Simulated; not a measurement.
# RbF3V, HSE06: a self-consistent calculation at fixed positions

Program: an electronic-structure code (development build), plane waves with its own PAW datasets. The cell is strained, with displaced atoms. It was generated, and needn't be a real material.

## Input

Lengths are in Å, energies in eV and positions fractional. Keys for the starting density, mixing and convergence are left out.

```yaml
crystal:
  lattice:
    - [4.206951, 0.041603, 0.12135]
    - [0.041603, 4.111379, 0.088886]
    - [0.12135, 0.088886, 4.183069]
  atoms:
    - { symbol: Rb, position: [0.029055, 0.970292, 0.061121], spin: 0.0 }
    - { symbol: F, position: [0.493195, 0.504702, 0.023724], spin: 0.0 }
    - { symbol: F, position: [0.025709, 0.544511, 0.500632], spin: 0.0 }
    - { symbol: F, position: [0.455646, 0.98738, 0.513856], spin: 0.0 }
    - { symbol: V, position: [0.481326, 0.471008, 0.535276], spin: 2.0 }
kpoints:
  mp_grid: { grid: [4, 5, 4], shift: [0, 0, 0] }
magnetization:
  spin_polarized: true
scf:
  occupations: { method: fermi_dirac }
hamiltonian:
  pseudopotentials: { kind: paw }
  xc: hse06
basis:
  ecutwfc: 420
```

## Result

- Free energy: -8611.5395 eV per cell, -1722.3079 eV per atom (its zero depends on the PAW datasets)
- Energy extrapolated to zero smearing: -8611.5395 eV per cell
- Valence electrons: 43
- k-points at the start of the run: 42
- Spin: collinear
- Total spin moment of the cell: about 3.0 μB

Electrons near each atom are the smooth valence density's integral over a sphere (radii in Å: Rb 1.40, F 0.96, V 1.40). The spheres may overlap, only waves up to 11 Å⁻¹ are summed, and the values aren't ionic charges. The spin moments are the program's own, from other spheres that don't overlap.

| Atom | Electrons | Spin moment, μB |
|---|---|---|
| Rb 1 | 7.52 | 0.00 |
| F 2 | 6.78 | 0.02 |
| F 3 | 6.79 | 0.02 |
| F 4 | 6.79 | 0.03 |
| V 5 | 12.32 | 2.15 |

Long-wave Fourier components of the smooth valence density, as its integral over the cell times exp(-iG·r), in electrons:

| h k l | d, Å | Re | Im |
|---|---|---|---|
| 1 0 0 | 4.201 | -10.3 | -5.27 |
| 0 0 1 | 4.175 | -10.7 | -0.34 |
| 0 1 0 | 4.108 | -10.1 | 1.68 |
| 1 0 1 | 3.050 | 6.46 | -0.58 |
| 0 1 1 | 2.992 | 6.77 | -1.67 |
| 1 1 0 | 2.964 | 7.41 | 2.99 |
| 1 -1 0 | 2.911 | 6.63 | -3.31 |
| 1 0 -1 | 2.880 | 5.94 | 5.28 |
| 0 1 -1 | 2.869 | 5.29 | 2.31 |
| 1 1 1 | 2.502 | 9.74 | -3.24 |
| 1 -1 1 | 2.399 | 9.62 | 0.76 |
| 1 -1 -1 | 2.377 | 9.80 | 1.90 |
| 1 1 -1 | 2.340 | 9.68 | -1.65 |
| 2 0 0 | 2.101 | 19.8 | 1.92 |

This state isn't known to be the ground state. A hybrid can settle in a wrong state on a partly filled d or f shell, so these values are doubtful.
